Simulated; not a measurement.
# AgTe3, r2SCAN: a self-consistent calculation at fixed positions

Program: an electronic-structure code (development build), plane waves with its own PAW datasets. The cell matches entry 1509559 of the Crystallography Open Database, at 1.001 times its volume per atom.

## Input

Lengths are in Å, energies in eV and positions fractional. Keys for the starting density, mixing and convergence are left out.

```yaml
crystal:
  lattice:
    - [4.324318, 2.49665, 1.758069]
    - [-4.324318, 2.49665, 1.758069]
    - [0.0, -4.99329, 1.758069]
  atoms:
    - { symbol: Ag, position: [0.0, 0.0, 0.0] }
    - { symbol: Te, position: [0.5085, 0.0069, 0.5085] }
    - { symbol: Te, position: [0.5085, 0.5085, 0.0069] }
    - { symbol: Te, position: [0.0069, 0.5085, 0.5085] }
kpoints:
  mp_grid: { grid: [4, 4, 4], shift: [0.0, 0.0, 0.0] }
magnetization:
  spin_polarized: false
scf:
  occupations: { method: methfessel_paxton, width: 0.0462 }
  lower_state_search: "off"
hamiltonian:
  pseudopotentials: { kind: paw }
  xc: r2scan
basis:
  ecutwfc: 500
```

## Result

- Free energy: -28588.7547 eV per cell, -7147.1887 eV per atom (its zero depends on the PAW datasets)
- Energy extrapolated to zero smearing: -28588.7538 eV per cell
- Valence electrons: 67
- k-points at the start of the run: 13
- Spin: not polarised

Electrons near each atom are the smooth valence density's integral over a sphere (radii in Å: Ag 1.40, Te 1.40). The spheres may overlap, only waves up to 11 Å⁻¹ are summed, and the values aren't ionic charges.

| Atom | Electrons |
|---|---|
| Ag 1 | 17.92 |
| Te 2 | 14.03 |
| Te 3 | 14.03 |
| Te 4 | 14.03 |

Long-wave Fourier components of the smooth valence density, as the integral over the cell of the density times exp(-iG·r), in electrons:

| h k l | d, Å | Re | Im |
|---|---|---|---|
| 1 0 -1 | 4.324 | 3.42 | 0.00 |
| 1 -1 0 | 4.324 | 3.42 | 0.00 |
| 0 1 -1 | 4.324 | 3.42 | 0.00 |
| 0 0 1 | 4.312 | 3.44 | 0.76 |
| 0 1 0 | 4.312 | 3.44 | 0.76 |
| 1 0 0 | 4.312 | 3.44 | 0.76 |
| 1 1 -1 | 3.054 | 41.2 | -1.42 |
| 1 -1 1 | 3.054 | 41.2 | -1.42 |
| 1 -1 -1 | 3.054 | 41.2 | 1.42 |
| 1 -2 1 | 2.497 | 2.96 | -0.31 |
| 2 -1 -1 | 2.497 | 2.96 | 0.31 |
| 1 1 -2 | 2.497 | 2.96 | -0.31 |
| 0 2 -1 | 2.494 | 2.96 | 0.19 |
| 1 -2 0 | 2.494 | 2.96 | -0.19 |

This state isn't known to be the ground state.
